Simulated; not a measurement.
# Sn2S6Hf4, a composed functional: a self-consistent calculation at fixed positions

Program: an electronic-structure code (development build), plane waves with its own PAW datasets. The cell is a known structure type with other elements put in, then strained and with its atoms displaced. It was generated, and needn't be a real material.

## Input

Lengths are in Å, energies in eV and positions fractional. Keys for the starting density, mixing and convergence are left out.

```yaml
crystal:
  lattice:
    - [0.095264, 7.362527, -0.035847]
    - [6.367851, -3.598581, 0.079598]
    - [4.029768, 0.085888, -7.018482]
  atoms:
    - { symbol: Sn, position: [0.204395, 0.506653, 0.822204] }
    - { symbol: Sn, position: [0.379044, 0.450676, 0.351515] }
    - { symbol: S, position: [0.20683, 0.247915, 0.707237] }
    - { symbol: S, position: [0.040359, 0.228964, 0.203733] }
    - { symbol: S, position: [0.510997, 0.813924, 0.727195] }
    - { symbol: S, position: [0.295087, 0.878064, 0.237886] }
    - { symbol: S, position: [0.829456, 0.53382, 0.742887] }
    - { symbol: S, position: [0.703529, 0.530027, 0.242017] }
    - { symbol: Hf, position: [0.476381, 0.143472, 0.871469] }
    - { symbol: Hf, position: [0.601208, 0.097974, 0.308605] }
    - { symbol: Hf, position: [0.803579, 0.769838, 0.890754] }
    - { symbol: Hf, position: [0.961215, 0.753072, 0.377234] }
kpoints:
  mp_grid: { grid: [3, 3, 3], shift: [0.5, 0.5, 0.0] }
magnetization:
  spin_polarized: false
scf:
  occupations: { method: cold, width: 0.0112 }
  lower_state_search: "off"
hamiltonian:
  pseudopotentials: { kind: paw }
  xc: { exchange: r2scan, correlation: pbe }
basis:
  ecutwfc: 500
```

## Result

- Free energy: -80435.4812 eV per cell, -6702.9568 eV per atom (its zero depends on the PAW datasets)
- Energy extrapolated to zero smearing: -80435.4812 eV per cell
- Valence electrons: 168
- k-points at the start of the run: 14
- Spin: not polarised

Electrons near each atom are the smooth valence density's integral over a sphere (radii in Å: Sn 1.40, S 1.32, Hf 1.40). The spheres may overlap, only waves up to 11 Å⁻¹ are summed, and the values aren't ionic charges.

| Atom | Electrons |
|---|---|
| Sn 1 | 12.53 |
| Sn 2 | 12.32 |
| S 3 | 5.43 |
| S 4 | 5.23 |
| S 5 | 5.65 |
| S 6 | 5.77 |
| S 7 | 5.49 |
| S 8 | 5.76 |
| Hf 9 | 23.72 |
| Hf 10 | 23.79 |
| Hf 11 | 23.77 |
| Hf 12 | 24.01 |

Long-wave Fourier components of the smooth valence density, as its integral over the cell times exp(-iG·r), in electrons:

| h k l | d, Å | Re | Im |
|---|---|---|---|
| 0 0 1 | 7.057 | 7.11 | -5.50 |
| 1 0 0 | 6.199 | -15.9 | 16.7 |
| 1 -1 0 | 6.100 | 2.52 | -31.2 |
| 0 1 1 | 6.058 | 4.38 | -14.3 |
| 0 1 0 | 5.594 | 9.67 | 11.2 |
| 1 0 1 | 5.478 | -3.59 | 3.01 |
| 1 -1 -1 | 5.350 | 11.3 | -12.6 |
| 1 0 -1 | 4.121 | -17.0 | 8.15 |
| 1 -1 1 | 4.118 | -1.18 | 11.9 |
| 0 1 2 | 3.994 | -16.6 | 22.2 |
| 1 1 1 | 3.737 | -9.87 | -33.0 |
| 2 -1 0 | 3.680 | 55.2 | 2.29 |
| 1 -2 -1 | 3.653 | 14.3 | -76.3 |
| 0 1 -1 | 3.608 | 7.03 | 3.57 |

This state isn't known to be the ground state.
